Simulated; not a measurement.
# LaBAl2RuRh, a composed functional: a self-consistent calculation at fixed positions

Program: an electronic-structure code (development build), plane waves with its own PAW datasets. The cell is a crystal's, with a point defect. It was generated, and needn't be a real material.

## Input

Lengths are in Å, energies in eV and positions fractional. Keys for the starting density, mixing and convergence are left out.

```yaml
crystal:
  lattice:
    - [4.240005, -0.026615, 0.002558]
    - [-0.026615, 4.221349, -0.020417]
    - [0.00344, -0.027452, 5.650408]
  atoms:
    - { symbol: La, position: [0.05554, 0.036239, 0.490361] }
    - { symbol: B, position: [0.989615, 0.97909, 0.993235] }
    - { symbol: Al, position: [0.478406, 0.521208, 0.264567] }
    - { symbol: Al, position: [0.480079, 0.508538, 0.789154] }
    - { symbol: Ru, position: [0.017446, 0.496763, 0.976945] }
    - { symbol: Rh, position: [0.495272, 0.983707, 0.976111] }
kpoints:
  mp_grid: { grid: [4, 4, 3], shift: [0.5, 0.0, 0.5] }
magnetization:
  spin_polarized: false
scf:
  occupations: { method: fermi_dirac }
  lower_state_search: "off"
hamiltonian:
  pseudopotentials: { kind: paw }
  xc: { exchange: { rpw86: 0.15, pbe: 0.85 }, correlation: pbesol }
basis:
  ecutwfc: 420
```

## Result

- Free energy: -19822.5317 eV per cell, -3303.7553 eV per atom (its zero depends on the PAW datasets)
- Energy extrapolated to zero smearing: -19822.4651 eV per cell
- Valence electrons: 53
- k-points at the start of the run: 24
- Spin: not polarised

Electrons near each atom are the smooth valence density's integral over a sphere (radii in Å: La 1.40, B 1.15, Al 1.40, Ru 1.40, Rh 1.40). The spheres may overlap, only waves up to 11 Å⁻¹ are summed, and the values aren't ionic charges.

| Atom | Electrons |
|---|---|
| La 1 | 8.26 |
| B 2 | 3.06 |
| Al 3 | 2.26 |
| Al 4 | 2.90 |
| Ru 5 | 15.57 |
| Rh 6 | 16.68 |

Long-wave Fourier components of the smooth valence density, as its integral over the cell times exp(-iG·r), in electrons:

| h k l | d, Å | Re | Im |
|---|---|---|---|
| 0 0 1 | 5.650 | 23.0 | 3.79 |
| 1 0 0 | 4.240 | 4.21 | -4.22 |
| 0 1 0 | 4.221 | 6.43 | 0.20 |
| 0 1 -1 | 3.397 | -2.12 | 2.36 |
| 1 0 1 | 3.393 | -4.01 | -0.19 |
| 1 0 -1 | 3.389 | -4.23 | 0.67 |
| 0 1 1 | 3.366 | -2.41 | 2.28 |
| 1 -1 0 | 3.010 | -14.1 | 1.80 |
| 1 1 0 | 2.973 | -14.6 | -2.30 |
| 0 0 2 | 2.825 | 22.3 | 6.42 |
| 1 -1 1 | 2.665 | -20.2 | -0.66 |
| 1 -1 -1 | 2.648 | -19.5 | 4.90 |
| 1 1 -1 | 2.637 | -19.1 | 4.15 |
| 1 1 1 | 2.624 | -19.1 | -1.34 |

This state isn't known to be the ground state.
